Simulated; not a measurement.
# Lu2B2Al, r2SCAN: a self-consistent calculation at fixed positions

Program: an electronic-structure code (development build), plane waves with its own PAW datasets. The cell is a known structure type with other elements put in, at an estimated volume. It was generated, and needn't be a real material.

## Input

Lengths are in Å, energies in eV and positions fractional. Keys for the starting density, mixing and convergence are left out.

```yaml
crystal:
  lattice:
    - [0.0, 0.0, 3.771615]
    - [3.966748, -2.668694, 1.885808]
    - [3.966748, 2.668694, -1.885808]
  atoms:
    - { symbol: Lu, position: [0.5, 0.71113, 0.71113] }
    - { symbol: Lu, position: [0.5, 0.28887, 0.28887] }
    - { symbol: B, position: [0.7893, 0.7107, 0.2893] }
    - { symbol: B, position: [0.2107, 0.2893, 0.7107] }
    - { symbol: Al, position: [0.0, 0.0, 0.0] }
kpoints:
  mp_grid: { grid: [6, 4, 4], shift: [0.5, 0.5, 0.5] }
magnetization:
  spin_polarized: false
scf:
  occupations: { method: fermi_dirac, width: 0.0234 }
  lower_state_search: "off"
hamiltonian:
  pseudopotentials: { kind: paw }
  xc: r2scan
basis:
  ecutwfc: 500
```

## Result

- Free energy: -30342.2517 eV per cell, -6068.4503 eV per atom (its zero depends on the PAW datasets)
- Energy extrapolated to zero smearing: -30342.2505 eV per cell
- Valence electrons: 59
- k-points at the start of the run: 30
- Spin: not polarised

Electrons near each atom are the smooth valence density's integral over a sphere (radii in Å: Lu 1.40, B 1.15, Al 1.40). The spheres may overlap, only waves up to 11 Å⁻¹ are summed, and the values aren't ionic charges.

| Atom | Electrons |
|---|---|
| Lu 1 | 22.94 |
| Lu 2 | 22.94 |
| B 3 | 2.58 |
| B 4 | 2.58 |
| Al 5 | 2.27 |

Long-wave Fourier components of the smooth valence density, as its integral over the cell times exp(-iG·r), in electrons:

| h k l | d, Å | Re | Im |
|---|---|---|---|
| 0 0 1 | 4.428 | -9.51 | 0.00 |
| 0 1 0 | 4.428 | -9.51 | 0.00 |
| 0 1 1 | 3.967 | -29.8 | 0.00 |
| 1 0 -1 | 3.406 | 6.32 | 0.00 |
| 1 1 0 | 3.406 | 6.32 | 0.00 |
| 1 0 0 | 3.080 | -33.6 | 0.00 |
| 1 1 -1 | 3.080 | -33.6 | 0.00 |
| 0 1 -1 | 2.669 | 30.0 | 0.00 |
| 1 0 -2 | 2.433 | 26.9 | 0.00 |
| 1 1 1 | 2.433 | 26.9 | 0.00 |
| 1 2 0 | 2.433 | 26.9 | 0.00 |
| 1 -1 -1 | 2.433 | 26.9 | 0.00 |
| 0 1 2 | 2.370 | 19.3 | 0.00 |
| 0 2 1 | 2.370 | 19.3 | 0.00 |

This state isn't known to be the ground state.
